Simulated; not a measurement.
# NdBi, PBEsol with spin-orbit coupling: a self-consistent calculation at fixed positions

Program: an electronic-structure code (development build), plane waves with its own PAW datasets. The cell is a known structure type with other elements put in, at an estimated volume. It was generated, and needn't be a real material.

## Input

Lengths are in Å, energies in eV and positions fractional. Keys for the starting density, mixing and convergence are left out.

```yaml
crystal:
  lattice:
    - [0.0, 3.196108, 3.196108]
    - [3.196108, 0.0, 3.196108]
    - [3.196108, 3.196108, 0.0]
  atoms:
    - { symbol: Nd, position: [0.0, 0.0, 0.0], spin: 3, spin_axis: [0.73412, -0.03907, 0.67789] }
    - { symbol: Bi, position: [0.5, 0.5, 0.5] }
kpoints:
  mp_grid: { grid: [5, 5, 5], shift: [0.0, 0.0, 0.0] }
magnetization:
  noncollinear: true
  spin_orbit: true
scf:
  occupations: { method: fermi_dirac, width: 0.0552 }
hamiltonian:
  pseudopotentials: { kind: paw_fr }
  xc: pbesol
basis:
  ecutwfc: 420
```

## Result

- Free energy: -19527.3348 eV per cell, -9763.6674 eV per atom (its zero depends on the PAW datasets)
- Energy extrapolated to zero smearing: -19527.3169 eV per cell
- Valence electrons: 29
- k-points at the start of the run: 63
- Spin: spinor wavefunctions
- Total spin moment of the cell: about (2.4, 0.0, 2.0) μB

Electrons near each atom are the smooth valence density's integral over a sphere (radii in Å: Nd 1.40, Bi 1.40). The spheres may overlap, only waves up to 11 Å⁻¹ are summed, and the values aren't ionic charges. The spin moments are the program's own, under a smooth weight round each atom that overlaps its neighbours', so an atom can show some of a neighbour's spin and they needn't add up to the total.

| Atom | Electrons | Spin moment (x, y, z), μB |
|---|---|---|
| Nd 1 | 11.53 | 2.21, -0.02, 1.89 |
| Bi 2 | 13.11 | -0.02, 0.00, -0.02 |

Long-wave Fourier components of the smooth valence density, as its integral over the cell times exp(-iG·r), in electrons:

| h k l | d, Å | Re | Im |
|---|---|---|---|
| 0 0 1 | 3.691 | -1.52 | 0.00 |
| 0 1 0 | 3.691 | -1.51 | 0.00 |
| 1 0 0 | 3.691 | -1.52 | 0.00 |
| 1 1 1 | 3.691 | -1.51 | 0.00 |
| 0 1 1 | 3.196 | 15.5 | 0.00 |
| 1 0 1 | 3.196 | 15.5 | 0.00 |
| 1 1 0 | 3.196 | 15.5 | 0.00 |
| 0 1 -1 | 2.260 | 9.60 | 0.00 |
| 1 0 -1 | 2.260 | 9.60 | 0.00 |
| 1 1 2 | 2.260 | 9.60 | 0.00 |
| 1 2 1 | 2.260 | 9.60 | 0.00 |
| 1 -1 0 | 2.260 | 9.60 | 0.00 |
| 2 1 1 | 2.260 | 9.60 | 0.00 |
| 0 1 2 | 1.927 | -1.03 | 0.00 |

This state isn't known to be the ground state. An open f shell has many self-consistent states, and a run often ends in a higher one.
